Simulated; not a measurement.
# Mn3ZnN, PBE: a self-consistent calculation at fixed positions

Program: an electronic-structure code (development build), plane waves with its own PAW datasets. The cell is strained, with displaced atoms. It was generated, and needn't be a real material.

## Input

Lengths are in Å, energies in eV and positions fractional. Keys for the starting density, mixing and convergence are left out.

```yaml
crystal:
  lattice:
    - [3.905059, -0.029943, 0.003105]
    - [-0.029943, 3.926192, 0.005688]
    - [0.003105, 0.005688, 3.857647]
  atoms:
    - { symbol: Mn, position: [0.997061, 0.47682, 0.498426] }
    - { symbol: Mn, position: [0.503093, 0.004887, 0.509874] }
    - { symbol: Mn, position: [0.48851, 0.499894, 0.999435] }
    - { symbol: Zn, position: [0.003012, 0.005917, 0.989301] }
    - { symbol: "N", position: [0.501432, 0.515693, 0.496004] }
kpoints:
  mp_grid: { grid: [5, 5, 5], shift: [0.5, 0.5, 0.0] }
magnetization:
  spin_polarized: false
scf:
  occupations: { method: fermi_dirac }
  lower_state_search: "off"
hamiltonian:
  pseudopotentials: { kind: paw }
  xc: pbe
basis:
  ecutwfc: 420
```

## Result

- Free energy: -15399.7448 eV per cell, -3079.9490 eV per atom (its zero depends on the PAW datasets)
- Energy extrapolated to zero smearing: -15399.5960 eV per cell
- Valence electrons: 62
- k-points at the start of the run: 63
- Spin: not polarised

Electrons near each atom are the smooth valence density's integral over a sphere (radii in Å: Mn 1.40, Zn 1.40, N 1.02). The spheres may overlap, only waves up to 11 Å⁻¹ are summed, and the values aren't ionic charges.

| Atom | Electrons |
|---|---|
| Mn 1 | 14.94 |
| Mn 2 | 14.92 |
| Mn 3 | 14.98 |
| Zn 4 | 11.42 |
| N 5 | 5.16 |

Long-wave Fourier components of the smooth valence density, as its integral over the cell times exp(-iG·r), in electrons:

| h k l | d, Å | Re | Im |
|---|---|---|---|
| 0 1 0 | 3.926 | -6.09 | -2.10 |
| 1 0 0 | 3.905 | -6.17 | -0.56 |
| 0 0 1 | 3.858 | -6.15 | 1.21 |
| 1 -1 0 | 2.790 | 1.29 | 2.30 |
| 0 1 1 | 2.756 | 1.15 | 2.42 |
| 1 1 0 | 2.748 | 1.33 | -1.19 |
| 0 1 -1 | 2.748 | 1.08 | -0.17 |
| 1 0 1 | 2.747 | 1.23 | -1.40 |
| 1 0 -1 | 2.742 | 1.22 | -1.14 |
| 1 -1 -1 | 2.262 | 29.6 | -0.47 |
| 1 -1 1 | 2.260 | 29.6 | -0.48 |
| 1 1 1 | 2.241 | 29.2 | 1.43 |
| 1 1 -1 | 2.235 | 29.2 | 1.44 |
| 0 2 0 | 1.963 | 29.9 | 0.78 |

This state isn't known to be the ground state.
